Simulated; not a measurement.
# Te4Sn4, PBE with spin-orbit coupling: a self-consistent calculation at fixed positions

Program: an electronic-structure code (development build), plane waves with its own PAW datasets. The cell is strained, with displaced atoms. It was generated, and needn't be a real material.

## Input

Lengths are in Å, energies in eV and positions fractional. Keys for the starting density, mixing and convergence are left out.

```yaml
crystal:
  lattice:
    - [-6.35449, -0.001192, -0.200709]
    - [0.200709, 0.064878, 6.263691]
    - [3.278792, 6.325754, 3.297077]
  atoms:
    - { symbol: Te, position: [0.757342, 0.231866, 0.510795] }
    - { symbol: Te, position: [0.239183, 0.746717, 0.504527] }
    - { symbol: Te, position: [0.008794, 0.49684, 0.004581] }
    - { symbol: Te, position: [0.507207, 0.999096, 0.976588] }
    - { symbol: Sn, position: [0.008301, 0.997739, 0.019466] }
    - { symbol: Sn, position: [0.508748, 0.509467, 0.994697] }
    - { symbol: Sn, position: [0.751186, 0.745434, 0.487707] }
    - { symbol: Sn, position: [0.254709, 0.229422, 0.504984] }
kpoints:
  mp_grid: { grid: [3, 3, 3], shift: [0.5, 0.5, 0.5] }
magnetization:
  noncollinear: true
  spin_orbit: true
scf:
  occupations: { method: fermi_dirac }
hamiltonian:
  pseudopotentials: { kind: paw_fr }
  xc: pbe
basis:
  ecutwfc: 420
```

## Result

- Free energy: -52037.9305 eV per cell, -6504.7413 eV per atom (its zero depends on the PAW datasets)
- Energy extrapolated to zero smearing: -52037.9127 eV per cell
- Valence electrons: 120
- k-points at the start of the run: 14
- Spin: spinor wavefunctions, with every site's spin moment under 0.01 μB

Electrons near each atom are the smooth valence density's integral over a sphere (radii in Å: Te 1.40, Sn 1.40). The spheres may overlap, only waves up to 11 Å⁻¹ are summed, and the values aren't ionic charges.

| Atom | Electrons |
|---|---|
| Te 1 | 14.09 |
| Te 2 | 14.13 |
| Te 3 | 14.10 |
| Te 4 | 14.12 |
| Sn 5 | 12.07 |
| Sn 6 | 12.06 |
| Sn 7 | 12.05 |
| Sn 8 | 12.09 |

Long-wave Fourier components of the smooth valence density, as its integral over the cell times exp(-iG·r), in electrons:

| h k l | d, Å | Re | Im |
|---|---|---|---|
| 0 0 1 | 6.292 | -0.17 | 1.37 |
| 1 0 0 | 5.667 | 1.29 | -0.07 |
| 1 0 -1 | 5.664 | -1.73 | 4.02 |
| 0 1 1 | 5.647 | -0.87 | 1.25 |
| 0 1 0 | 5.554 | 2.41 | 0.80 |
| 1 -1 -1 | 4.602 | 0.30 | 5.66 |
| 1 1 0 | 4.319 | -0.08 | -0.04 |
| 1 -1 -2 | 3.741 | -5.96 | 1.44 |
| 1 -1 0 | 3.689 | -6.18 | 0.20 |
| 1 1 1 | 3.585 | -6.18 | -1.80 |
| 1 1 -1 | 3.536 | -5.85 | -0.53 |
| 0 1 2 | 3.517 | -1.60 | 1.25 |
| 1 0 1 | 3.500 | -0.56 | -3.27 |
| 1 0 -2 | 3.498 | 2.65 | 6.32 |

This state isn't known to be the ground state.
